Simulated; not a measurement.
# S4Sb4I4, a composed functional: a self-consistent calculation at fixed positions

Program: an electronic-structure code (development build), plane waves with its own PAW datasets. The cell matches entry 1535787 of the Crystallography Open Database, at 0.986 times its volume per atom.

## Input

Lengths are in Å, energies in eV and positions fractional. Keys for the starting density, mixing and convergence are left out.

```yaml
crystal:
  lattice:
    - [8.44982345, 0.0, 0.0]
    - [0.0, 10.05220458, 0.0]
    - [0.0, 0.0, 4.14031397]
  atoms:
    - { symbol: S, position: [0.835, 0.06, 0.25] }
    - { symbol: S, position: [0.165, 0.94, 0.75] }
    - { symbol: S, position: [0.335, 0.44, 0.25] }
    - { symbol: S, position: [0.665, 0.56, 0.75] }
    - { symbol: Sb, position: [0.118, 0.13, 0.25] }
    - { symbol: Sb, position: [0.882, 0.87, 0.75] }
    - { symbol: Sb, position: [0.618, 0.37, 0.25] }
    - { symbol: Sb, position: [0.382, 0.63, 0.75] }
    - { symbol: I, position: [0.515, 0.825, 0.25] }
    - { symbol: I, position: [0.485, 0.175, 0.75] }
    - { symbol: I, position: [0.015, 0.675, 0.25] }
    - { symbol: I, position: [0.985, 0.325, 0.75] }
kpoints:
  mp_grid: { grid: [2, 2, 4], shift: [0.0, 0.5, 0.5] }
magnetization:
  spin_polarized: false
scf:
  occupations: { method: fermi_dirac }
  lower_state_search: "off"
hamiltonian:
  pseudopotentials: { kind: paw }
  xc: { exchange: r2scan, correlation: pbe }
basis:
  ecutwfc: 500
```

## Result

- Free energy: -59732.4949 eV per cell, -4977.7079 eV per atom (its zero depends on the PAW datasets)
- Energy extrapolated to zero smearing: -59732.4949 eV per cell
- Valence electrons: 152
- k-points at the start of the run: 4
- Spin: not polarised

Electrons near each atom are the smooth valence density's integral over a sphere (radii in Å: S 1.32, Sb 1.40, I 1.40). The spheres may overlap, only waves up to 11 Å⁻¹ are summed, and the values aren't ionic charges.

| Atom | Electrons |
|---|---|
| S 1 | 5.26 |
| S 2 | 5.26 |
| S 3 | 5.26 |
| S 4 | 5.26 |
| Sb 5 | 12.80 |
| Sb 6 | 12.80 |
| Sb 7 | 12.80 |
| Sb 8 | 12.80 |
| I 9 | 15.09 |
| I 10 | 15.09 |
| I 11 | 15.09 |
| I 12 | 15.09 |

Long-wave Fourier components of the smooth valence density, as its integral over the cell times exp(-iG·r), in electrons:

| h k l | d, Å | Re | Im |
|---|---|---|---|
| 1 1 0 | 6.468 | 8.58 | 0.00 |
| 1 -1 0 | 6.468 | 8.58 | 0.00 |
| 0 2 0 | 5.026 | -22.5 | 0.00 |
| 1 2 0 | 4.320 | -24.1 | 0.00 |
| 1 -2 0 | 4.320 | 24.1 | 0.00 |
| 2 0 0 | 4.225 | 46.2 | 0.00 |
| 2 1 0 | 3.895 | -17.5 | 0.00 |
| 2 -1 0 | 3.895 | 17.5 | 0.00 |
| 0 1 1 | 3.828 | 7.58 | 0.00 |
| 0 1 -1 | 3.828 | -7.58 | 0.00 |
| 1 1 1 | 3.487 | -5.77 | 0.00 |
| 1 1 -1 | 3.487 | 5.77 | 0.00 |
| 1 -1 1 | 3.487 | -5.77 | 0.00 |
| 1 -1 -1 | 3.487 | 5.77 | 0.00 |

This state isn't known to be the ground state.
